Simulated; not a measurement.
# Si2Cs4F12, LDA: a self-consistent calculation at fixed positions

Program: an electronic-structure code (development build), plane waves with its own PAW datasets. The cell is a slab in vacuum. It was generated, and needn't be a real material.

## Input

Lengths are in Å, energies in eV and positions fractional. Keys for the starting density, mixing and convergence are left out.

```yaml
crystal:
  lattice:
    - [6.386514, 0.0, 0.0]
    - [3.431327, -5.289823, 0.0]
    - [0.0, 0.0, 24.72195057]
  atoms:
    - { symbol: Si, position: [0.187103, 0.139441, 0.39457845] }
    - { symbol: Si, position: [0.558055, 0.467592, 0.60831503] }
    - { symbol: Cs, position: [0.529026, 0.500067, 0.44603895] }
    - { symbol: Cs, position: [0.911092, 0.783702, 0.66447752] }
    - { symbol: Cs, position: [0.850916, 0.819323, 0.33552248] }
    - { symbol: Cs, position: [0.225776, 0.137441, 0.55421098] }
    - { symbol: F, position: [0.055409, 0.431741, 0.44128943] }
    - { symbol: F, position: [0.443902, 0.734669, 0.65334778] }
    - { symbol: F, position: [0.05672, 0.99952, 0.44043147] }
    - { symbol: F, position: [0.428619, 0.308319, 0.64786568] }
    - { symbol: F, position: [0.327174, 0.857469, 0.34554924] }
    - { symbol: F, position: [0.678558, 0.196763, 0.56144425] }
    - { symbol: F, position: [0.330445, 0.29582, 0.35190324] }
    - { symbol: F, position: [0.694269, 0.604115, 0.56211128] }
    - { symbol: F, position: [0.897861, 0.303298, 0.34599584] }
    - { symbol: F, position: [0.275662, 0.606309, 0.56074854] }
    - { symbol: F, position: [0.465602, 0.013999, 0.43954729] }
    - { symbol: F, position: [0.865671, 0.293334, 0.65342563] }
kpoints:
  mp_grid: { grid: [4, 4, 1], shift: [0.5, 0.0, 0.0] }
magnetization:
  spin_polarized: false
scf:
  occupations: { method: fermi_dirac }
hamiltonian:
  pseudopotentials: { kind: paw }
  xc: lda
basis:
  ecutwfc: 420
```

## Result

- Free energy: -32780.1479 eV per cell, -1821.1193 eV per atom (its zero depends on the PAW datasets)
- Energy extrapolated to zero smearing: -32780.1479 eV per cell
- Valence electrons: 128
- k-points at the start of the run: 8
- Spin: not polarised

Electrons near each atom are the smooth valence density's integral over a sphere (radii in Å: Si 1.40, Cs 1.40, F 0.96). The spheres may overlap, only waves up to 11 Å⁻¹ are summed, and the values aren't ionic charges.

| Atom | Electrons |
|---|---|
| Si 1 | 4.11 |
| Si 2 | 4.50 |
| Cs 3 | 6.68 |
| Cs 4 | 6.67 |
| Cs 5 | 6.67 |
| Cs 6 | 6.68 |
| F 7 | 6.64 |
| F 8 | 6.67 |
| F 9 | 6.65 |
| F 10 | 6.66 |
| F 11 | 6.64 |
| F 12 | 6.67 |
| F 13 | 6.64 |
| F 14 | 6.66 |
| F 15 | 6.63 |
| F 16 | 6.65 |
| F 17 | 6.66 |
| F 18 | 6.63 |

Long-wave Fourier components of the smooth valence density, as its integral over the cell times exp(-iG·r), in electrons:

| h k l | d, Å | Re | Im |
|---|---|---|---|
| 0 0 1 | 24.722 | -95.0 | 0.23 |
| 0 0 2 | 12.361 | 23.1 | -0.46 |
| 0 0 3 | 8.241 | 32.2 | 0.52 |
| 0 0 4 | 6.181 | -38.5 | -0.19 |
| 1 1 0 | 5.575 | 4.76 | -10.5 |
| 1 1 1 | 5.439 | -8.75 | 18.8 |
| 1 1 -1 | 5.439 | 0.71 | -0.40 |
| 1 0 0 | 5.358 | -6.55 | -6.30 |
| 0 1 0 | 5.290 | -4.90 | -10.3 |
| 1 0 1 | 5.236 | -1.80 | -1.59 |
| 1 0 -1 | 5.236 | 15.0 | 14.6 |
| 0 1 1 | 5.173 | 1.79 | -0.19 |
| 0 1 -1 | 5.173 | 7.08 | 19.2 |
| 1 1 2 | 5.082 | 8.46 | -18.3 |

This state isn't known to be the ground state.
